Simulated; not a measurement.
# Li2Hf2F8, r2SCAN: a self-consistent calculation at fixed positions

Program: an electronic-structure code (development build), plane waves with its own PAW datasets. The cell is a known structure type with other elements put in, then strained and with its atoms displaced. It was generated, and needn't be a real material.

## Input

Lengths are in Å, energies in eV and positions fractional. Keys for the starting density, mixing and convergence are left out.

```yaml
crystal:
  lattice:
    - [-0.020539, 4.928771, -0.010047]
    - [4.916913, -0.020539, -0.000517]
    - [2.448719, 2.464471, -5.071554]
  atoms:
    - { symbol: Li, position: [0.480021, 0.497123, 0.002888] }
    - { symbol: Hf, position: [0.030952, 0.965735, 0.008108] }
    - { symbol: F, position: [0.541924, 0.717464, 0.178993] }
    - { symbol: F, position: [0.269295, 0.688761, 0.85826] }
    - { symbol: F, position: [0.199635, 0.14909, 0.19355] }
    - { symbol: F, position: [0.870334, 0.483562, 0.819658] }
    - { symbol: F, position: [0.97169, 0.595956, 0.401172] }
    - { symbol: F, position: [0.390594, 0.387908, 0.636361] }
    - { symbol: F, position: [0.676602, 0.00119, 0.315277] }
    - { symbol: F, position: [0.960291, 0.030596, 0.681454] }
    - { symbol: Hf, position: [0.228001, 0.778972, 0.518874] }
    - { symbol: Li, position: [0.745533, 0.240914, 0.503682] }
kpoints:
  mp_grid: { grid: [4, 4, 4], shift: [0.0, 0.5, 0.5] }
magnetization:
  spin_polarized: false
scf:
  occupations: { method: fermi_dirac, width: 0.0671 }
  lower_state_search: "off"
hamiltonian:
  pseudopotentials: { kind: paw }
  xc: r2scan
basis:
  ecutwfc: 500
```

## Result

- Free energy: -38368.7324 eV per cell, -3197.3944 eV per atom (its zero depends on the PAW datasets)
- Energy extrapolated to zero smearing: -38368.6857 eV per cell
- Valence electrons: 114
- k-points at the start of the run: 32
- Spin: not polarised

Electrons near each atom are the smooth valence density's integral over a sphere (radii in Å: Li 1.40, Hf 1.40, F 0.96). The spheres may overlap, only waves up to 11 Å⁻¹ are summed, and the values aren't ionic charges.

| Atom | Electrons |
|---|---|
| Li 1 | 4.79 |
| Hf 2 | 24.26 |
| F 3 | 6.80 |
| F 4 | 6.89 |
| F 5 | 6.84 |
| F 6 | 6.85 |
| F 7 | 6.83 |
| F 8 | 6.81 |
| F 9 | 6.85 |
| F 10 | 6.86 |
| Hf 11 | 24.65 |
| Li 12 | 3.92 |

Long-wave Fourier components of the smooth valence density, as its integral over the cell times exp(-iG·r), in electrons:

| h k l | d, Å | Re | Im |
|---|---|---|---|
| 0 0 1 | 5.066 | -2.70 | 1.53 |
| 1 0 1 | 4.439 | 17.8 | 16.7 |
| 1 0 0 | 4.425 | 25.1 | -24.6 |
| 0 1 1 | 4.424 | 14.3 | -20.3 |
| 0 1 0 | 4.423 | 18.4 | 27.4 |
| 1 -1 0 | 3.495 | 2.36 | -7.35 |
| 1 1 1 | 3.466 | -1.89 | 5.61 |
| 1 -1 1 | 2.881 | 36.2 | -3.57 |
| 1 -1 -1 | 2.873 | 27.2 | 4.82 |
| 1 1 2 | 2.865 | 31.3 | -6.80 |
| 1 1 0 | 2.857 | 34.8 | -0.01 |
| 1 0 2 | 2.791 | 6.04 | -13.1 |
| 0 1 2 | 2.784 | 5.76 | 9.33 |
| 0 1 -1 | 2.784 | 9.58 | 2.44 |

This state isn't known to be the ground state.
